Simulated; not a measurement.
# F8Rb2As2, PBE: a self-consistent calculation at fixed positions

Program: an electronic-structure code (development build), plane waves with its own PAW datasets. The cell is a known structure type with other elements put in, then strained and with its atoms displaced. It was generated, and needn't be a real material.

## Input

Lengths are in Å, energies in eV and positions fractional. Keys for the starting density, mixing and convergence are left out.

```yaml
crystal:
  lattice:
    - [6.417397, -0.019236, -0.253006]
    - [-0.014208, 4.740808, -0.099544]
    - [-3.38628, -0.151713, 7.860054]
  atoms:
    - { symbol: F, position: [0.539346, 0.944031, 0.705435] }
    - { symbol: F, position: [0.463628, 0.445301, 0.297725] }
    - { symbol: Rb, position: [0.092165, 0.783462, 0.761869] }
    - { symbol: Rb, position: [0.936105, 0.282177, 0.24423] }
    - { symbol: F, position: [0.485244, 0.37326, 0.884354] }
    - { symbol: F, position: [0.484638, 0.862139, 0.104436] }
    - { symbol: As, position: [0.507517, 0.291847, 0.694624] }
    - { symbol: As, position: [0.428816, 0.795696, 0.291143] }
    - { symbol: F, position: [0.889177, 0.285827, 0.858993] }
    - { symbol: F, position: [0.12323, 0.876751, 0.138044] }
    - { symbol: F, position: [0.26215, 0.294545, 0.589622] }
    - { symbol: F, position: [0.756061, 0.790099, 0.389583] }
kpoints:
  mp_grid: { grid: [3, 4, 3], shift: [0.0, 0.5, 0.0] }
magnetization:
  spin_polarized: false
scf:
  occupations: { method: fermi_dirac }
  lower_state_search: "off"
hamiltonian:
  pseudopotentials: { kind: paw }
  xc: pbe
basis:
  ecutwfc: 420
```

## Result

- Free energy: -22715.8366 eV per cell, -1892.9864 eV per atom (its zero depends on the PAW datasets)
- Energy extrapolated to zero smearing: -22715.8366 eV per cell
- Valence electrons: 104
- k-points at the start of the run: 18
- Spin: not polarised

Electrons near each atom are the smooth valence density's integral over a sphere (radii in Å: F 0.96, Rb 1.40, As 1.40). The spheres may overlap, only waves up to 11 Å⁻¹ are summed, and the values aren't ionic charges.

| Atom | Electrons |
|---|---|
| F 1 | 6.82 |
| F 2 | 6.80 |
| Rb 3 | 7.44 |
| Rb 4 | 7.45 |
| F 5 | 6.78 |
| F 6 | 6.72 |
| As 7 | 17.66 |
| As 8 | 15.40 |
| F 9 | 6.66 |
| F 10 | 6.71 |
| F 11 | 7.19 |
| F 12 | 6.73 |

Long-wave Fourier components of the smooth valence density, as its integral over the cell times exp(-iG·r), in electrons:

| h k l | d, Å | Re | Im |
|---|---|---|---|
| 0 0 1 | 7.715 | -2.83 | -0.53 |
| 1 0 -1 | 6.055 | 9.98 | 2.04 |
| 1 0 0 | 5.793 | -28.6 | -7.20 |
| 0 1 0 | 4.738 | 2.98 | -1.47 |
| 1 0 -2 | 4.140 | 28.5 | -0.49 |
| 0 1 -1 | 4.115 | -24.4 | 5.32 |
| 0 1 1 | 3.963 | 29.2 | -3.59 |
| 1 0 1 | 3.895 | 5.12 | -1.56 |
| 0 0 2 | 3.858 | -35.4 | -0.21 |
| 1 1 -1 | 3.748 | 41.3 | -5.21 |
| 1 -1 -1 | 3.715 | -33.1 | -3.67 |
| 1 -1 0 | 3.709 | -1.61 | -0.15 |
| 1 1 0 | 3.627 | 6.68 | -1.28 |
| 2 0 -1 | 3.205 | -1.66 | -5.10 |

This state isn't known to be the ground state.
